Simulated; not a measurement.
# Sn2ZnNa6, LDA: a self-consistent calculation at fixed positions

Program: an electronic-structure code (development build), plane waves with its own PAW datasets. The cell is strained, with displaced atoms. It was generated, and needn't be a real material.

## Input

Lengths are in Å, energies in eV and positions fractional. Keys for the starting density, mixing and convergence are left out.

```yaml
crystal:
  lattice:
    - [-0.014222, 5.443029, -0.026838]
    - [5.063313, -2.734606, 0.000401]
    - [1.336236, 0.04183, -9.338674]
  atoms:
    - { symbol: Sn, position: [0.113121, 0.307257, 0.750035] }
    - { symbol: Sn, position: [0.786573, 0.688697, 0.262414] }
    - { symbol: Zn, position: [0.023608, 0.024604, 0.983893] }
    - { symbol: Na, position: [0.413109, 0.914574, 0.746727] }
    - { symbol: Na, position: [0.544348, 0.110642, 0.233185] }
    - { symbol: Na, position: [0.276719, 0.58988, 0.058997] }
    - { symbol: Na, position: [0.68752, 0.439429, 0.926078] }
    - { symbol: Na, position: [0.193167, 0.391406, 0.362681] }
    - { symbol: Na, position: [0.843256, 0.689589, 0.625896] }
kpoints:
  mp_grid: { grid: [4, 4, 2], shift: [0.0, 0.5, 0.5] }
magnetization:
  spin_polarized: false
scf:
  occupations: { method: gaussian, width: 0.0215 }
  lower_state_search: "off"
hamiltonian:
  pseudopotentials: { kind: paw }
  xc: lda
basis:
  ecutwfc: 420
```

## Result

- Free energy: -23805.6831 eV per cell, -2645.0759 eV per atom (its zero depends on the PAW datasets)
- Energy extrapolated to zero smearing: -23805.6831 eV per cell
- Valence electrons: 94
- k-points at the start of the run: 16
- Spin: not polarised

Electrons near each atom are the smooth valence density's integral over a sphere (radii in Å: Sn 1.40, Zn 1.40, Na 1.40). The spheres may overlap, only waves up to 11 Å⁻¹ are summed, and the values aren't ionic charges.

| Atom | Electrons |
|---|---|
| Sn 1 | 12.33 |
| Sn 2 | 12.24 |
| Zn 3 | 11.16 |
| Na 4 | 8.28 |
| Na 5 | 8.29 |
| Na 6 | 8.31 |
| Na 7 | 8.32 |
| Na 8 | 8.27 |
| Na 9 | 8.23 |

Long-wave Fourier components of the smooth valence density, as its integral over the cell times exp(-iG·r), in electrons:

| h k l | d, Å | Re | Im |
|---|---|---|---|
| 0 0 1 | 9.335 | 15.2 | 1.51 |
| 0 1 0 | 5.003 | -8.17 | 0.88 |
| 1 -1 0 | 4.795 | 12.4 | 1.30 |
| 1 0 0 | 4.768 | 9.85 | -1.08 |
| 0 1 1 | 4.701 | 10.3 | 0.12 |
| 0 0 2 | 4.667 | -18.2 | 2.71 |
| 1 0 1 | 4.386 | 8.42 | 5.06 |
| 1 -1 -1 | 4.374 | 4.88 | 2.03 |
| 0 1 -1 | 4.167 | -1.16 | -6.92 |
| 1 -1 1 | 4.164 | -1.72 | -2.59 |
| 1 0 -1 | 4.119 | -6.83 | -9.78 |
| 0 1 2 | 3.689 | 10.8 | -2.68 |
| 1 0 2 | 3.472 | 11.1 | -1.63 |
| 1 -1 -2 | 3.450 | 11.5 | -5.57 |

This state isn't known to be the ground state.
